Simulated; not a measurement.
# YH3B2, r2SCAN: a self-consistent calculation at fixed positions

Program: an electronic-structure code (development build), plane waves with its own PAW datasets. The cell is a crystal's, with a point defect. It was generated, and needn't be a real material.

## Input

Lengths are in Å, energies in eV and positions fractional. Keys for the starting density, mixing and convergence are left out.

```yaml
crystal:
  lattice:
    - [4.897627, -0.216836, 0.156788]
    - [-2.636599, 4.433266, -0.047659]
    - [0.085884, 0.01944, 2.800098]
  atoms:
    - { symbol: "Y", position: [0.015704, 0.962813, 0.935368] }
    - { symbol: H, position: [0.513345, 0.98414, 0.49854] }
    - { symbol: H, position: [0.491305, 0.501504, 0.494692] }
    - { symbol: B, position: [0.979538, 0.506671, 0.508743] }
    - { symbol: B, position: [0.33927, 0.642386, 0.99354] }
    - { symbol: H, position: [0.686699, 0.303915, 0.040614] }
kpoints:
  mp_grid: { grid: [5, 4, 6], shift: [0.0, 0.5, 0.5] }
magnetization:
  spin_polarized: false
scf:
  occupations: { method: fermi_dirac }
  lower_state_search: "off"
hamiltonian:
  pseudopotentials: { kind: paw }
  xc: r2scan
total_charge: 1
basis:
  ecutwfc: 500
```

## Result

- Free energy: -4222.4013 eV per cell, -703.7335 eV per atom (its zero depends on the PAW datasets)
- Energy extrapolated to zero smearing: -4222.3707 eV per cell
- Valence electrons: 19
- k-points at the start of the run: 60
- Spin: not polarised

Electrons near each atom are the smooth valence density's integral over a sphere (radii in Å: Y 1.40, H 0.66, B 1.15). The spheres may overlap, only waves up to 11 Å⁻¹ are summed, and the values aren't ionic charges.

| Atom | Electrons |
|---|---|
| Y 1 | 8.81 |
| H 2 | 0.49 |
| H 3 | 0.50 |
| B 4 | 2.34 |
| B 5 | 2.29 |
| H 6 | 0.51 |

Long-wave Fourier components of the smooth valence density, as its integral over the cell times exp(-iG·r), in electrons:

| h k l | d, Å | Re | Im |
|---|---|---|---|
| 1 -1 0 | 4.415 | 3.71 | -1.23 |
| 0 1 0 | 4.312 | 3.51 | 2.76 |
| 1 0 0 | 4.093 | 6.03 | -1.25 |
| 0 0 1 | 2.796 | 3.71 | 1.82 |
| 1 -2 0 | 2.578 | 4.70 | -2.54 |
| 2 -1 0 | 2.438 | 4.15 | -2.51 |
| 1 -1 1 | 2.415 | 3.92 | 0.77 |
| 1 1 0 | 2.386 | 4.36 | 0.70 |
| 1 0 1 | 2.378 | 3.36 | 0.95 |
| 0 1 1 | 2.365 | 3.01 | 2.19 |
| 0 1 -1 | 2.326 | 3.89 | -0.70 |
| 1 -1 -1 | 2.312 | 2.87 | -2.12 |
| 1 0 -1 | 2.244 | 2.68 | -1.88 |
| 2 -2 0 | 2.207 | 3.65 | -1.92 |

This state isn't known to be the ground state.
